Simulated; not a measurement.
# F4Cs2Ag, r2SCAN: a self-consistent calculation at fixed positions

Program: an electronic-structure code (development build), plane waves with its own PAW datasets. The cell is a known structure type with other elements put in, at an estimated volume, with no exact symmetry. It was generated, and needn't be a real material.

## Input

Lengths are in Å, energies in eV and positions fractional. Keys for the starting density, mixing and convergence are left out.

```yaml
crystal:
  lattice:
    - [0.00718748, 4.45094938, -0.00135971]
    - [4.44809468, 0.00718748, 0.00498031]
    - [2.21992742, 2.23117514, -6.89401391]
  atoms:
    - { symbol: F, position: [0.168428, 0.16422, 0.673205] }
    - { symbol: F, position: [0.863435, 0.850296, 0.287338] }
    - { symbol: Cs, position: [0.359361, 0.339806, 0.276604] }
    - { symbol: Cs, position: [0.586611, 0.632555, 0.742476] }
    - { symbol: F, position: [0.552066, 0.01674, 0.995964] }
    - { symbol: F, position: [0.999876, 0.506412, 0.992475] }
    - { symbol: Ag, position: [0.972068, 0.035831, 0.027511] }
kpoints:
  mp_grid: { grid: [4, 4, 3], shift: [0.5, 0.0, 0.0] }
magnetization:
  spin_polarized: false
scf:
  occupations: { method: fermi_dirac }
  lower_state_search: "off"
hamiltonian:
  pseudopotentials: { kind: paw }
  xc: r2scan
basis:
  ecutwfc: 500
```

## Result

- Free energy: -22217.3702 eV per cell, -3173.9100 eV per atom (its zero depends on the PAW datasets)
- Energy extrapolated to zero smearing: -22217.3153 eV per cell
- Valence electrons: 65
- k-points at the start of the run: 24
- Spin: not polarised

Electrons near each atom are the smooth valence density's integral over a sphere (radii in Å: F 0.96, Cs 1.40, Ag 1.40). The spheres may overlap, only waves up to 11 Å⁻¹ are summed, and the values aren't ionic charges.

| Atom | Electrons |
|---|---|
| F 1 | 6.67 |
| F 2 | 6.80 |
| Cs 3 | 6.72 |
| Cs 4 | 6.73 |
| F 5 | 6.76 |
| F 6 | 6.75 |
| Ag 7 | 18.54 |

Long-wave Fourier components of the smooth valence density, as the integral over the cell of the density times exp(-iG·r), in electrons:

| h k l | d, Å | Re | Im |
|---|---|---|---|
| 0 0 1 | 6.896 | 24.3 | -2.86 |
| 1 0 1 | 4.237 | 16.8 | 1.79 |
| 0 1 0 | 4.236 | 15.6 | -4.65 |
| 1 0 0 | 4.235 | 15.0 | 2.59 |
| 0 1 1 | 4.231 | 14.0 | -5.94 |
| 0 0 2 | 3.448 | 8.50 | -5.19 |
| 0 1 -1 | 3.200 | 7.78 | 1.79 |
| 1 0 2 | 3.199 | 8.03 | -1.47 |
| 1 0 -1 | 3.197 | 6.67 | 9.73 |
| 0 1 2 | 3.193 | 5.29 | -10.0 |
| 1 1 1 | 3.151 | 19.6 | 0.36 |
| 1 -1 0 | 3.141 | 18.5 | 5.93 |
| 1 1 0 | 2.868 | -2.43 | 2.32 |
| 1 1 2 | 2.865 | -3.66 | -3.43 |

This state isn't known to be the ground state.
